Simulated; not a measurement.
# Ag2Na2O6B2, LDA: a self-consistent calculation at fixed positions

Program: an electronic-structure code (development build), plane waves with its own PAW datasets. The cell is a known structure type with other elements put in, at an estimated volume. It was generated, and needn't be a real material.

## Input

Lengths are in Å, energies in eV and positions fractional. Keys for the starting density, mixing and convergence are left out.

```yaml
crystal:
  lattice:
    - [4.439758, 2.580455, 0.0]
    - [4.439758, -2.580455, 0.0]
    - [0.882871, 0.0, -5.670259]
  atoms:
    - { symbol: Ag, position: [0.6666, 0.6666, 0.2564] }
    - { symbol: Ag, position: [0.3334, 0.3334, 0.7436] }
    - { symbol: Na, position: [0.0, 0.0, 0.0] }
    - { symbol: Na, position: [0.0, 0.0, 0.5] }
    - { symbol: O, position: [0.7977, 0.7977, 0.822] }
    - { symbol: O, position: [0.2023, 0.2023, 0.178] }
    - { symbol: O, position: [0.8153, 0.3893, 0.709] }
    - { symbol: O, position: [0.6107, 0.1847, 0.291] }
    - { symbol: O, position: [0.1847, 0.6107, 0.291] }
    - { symbol: O, position: [0.3893, 0.8153, 0.709] }
    - { symbol: B, position: [0.668, 0.668, 0.743] }
    - { symbol: B, position: [0.332, 0.332, 0.257] }
kpoints:
  mp_grid: { grid: [4, 4, 3], shift: [0.5, 0.5, 0.5] }
magnetization:
  spin_polarized: false
scf:
  occupations: { method: gaussian, width: 0.0198 }
  lower_state_search: "off"
hamiltonian:
  pseudopotentials: { kind: paw }
  xc: lda
basis:
  ecutwfc: 420
```

## Result

- Free energy: -21480.6153 eV per cell, -1790.0513 eV per atom (its zero depends on the PAW datasets)
- Energy extrapolated to zero smearing: -21480.6138 eV per cell
- Valence electrons: 98
- k-points at the start of the run: 16
- Spin: not polarised

Electrons near each atom are the smooth valence density's integral over a sphere (radii in Å: Ag 1.40, Na 1.40, O 0.95, B 1.15). The spheres may overlap, only waves up to 11 Å⁻¹ are summed, and the values aren't ionic charges.

| Atom | Electrons |
|---|---|
| Ag 1 | 17.75 |
| Ag 2 | 17.75 |
| Na 3 | 8.68 |
| Na 4 | 8.76 |
| O 5 | 5.82 |
| O 6 | 5.82 |
| O 7 | 5.85 |
| O 8 | 5.85 |
| O 9 | 5.85 |
| O 10 | 5.85 |
| B 11 | 6.73 |
| B 12 | 6.73 |

Long-wave Fourier components of the smooth valence density, as its integral over the cell times exp(-iG·r), in electrons:

| h k l | d, Å | Re | Im |
|---|---|---|---|
| 0 0 1 | 5.670 | -2.36 | 0.00 |
| 0 1 0 | 4.448 | -2.80 | 0.00 |
| 1 0 0 | 4.448 | -2.80 | 0.00 |
| 1 1 0 | 4.387 | -4.84 | 0.00 |
| 1 1 1 | 3.761 | -13.1 | 0.00 |
| 0 1 1 | 3.640 | 13.5 | 0.00 |
| 1 0 1 | 3.640 | 13.5 | 0.00 |
| 0 1 -1 | 3.374 | -7.45 | 0.00 |
| 1 0 -1 | 3.374 | -7.45 | 0.00 |
| 1 1 -1 | 3.237 | 3.75 | 0.00 |
| 0 0 2 | 2.835 | -33.6 | 0.00 |
| 1 -1 0 | 2.580 | 30.4 | 0.00 |
| 1 1 2 | 2.568 | 14.9 | 0.00 |
| 1 2 0 | 2.544 | 31.4 | 0.00 |

This state isn't known to be the ground state.
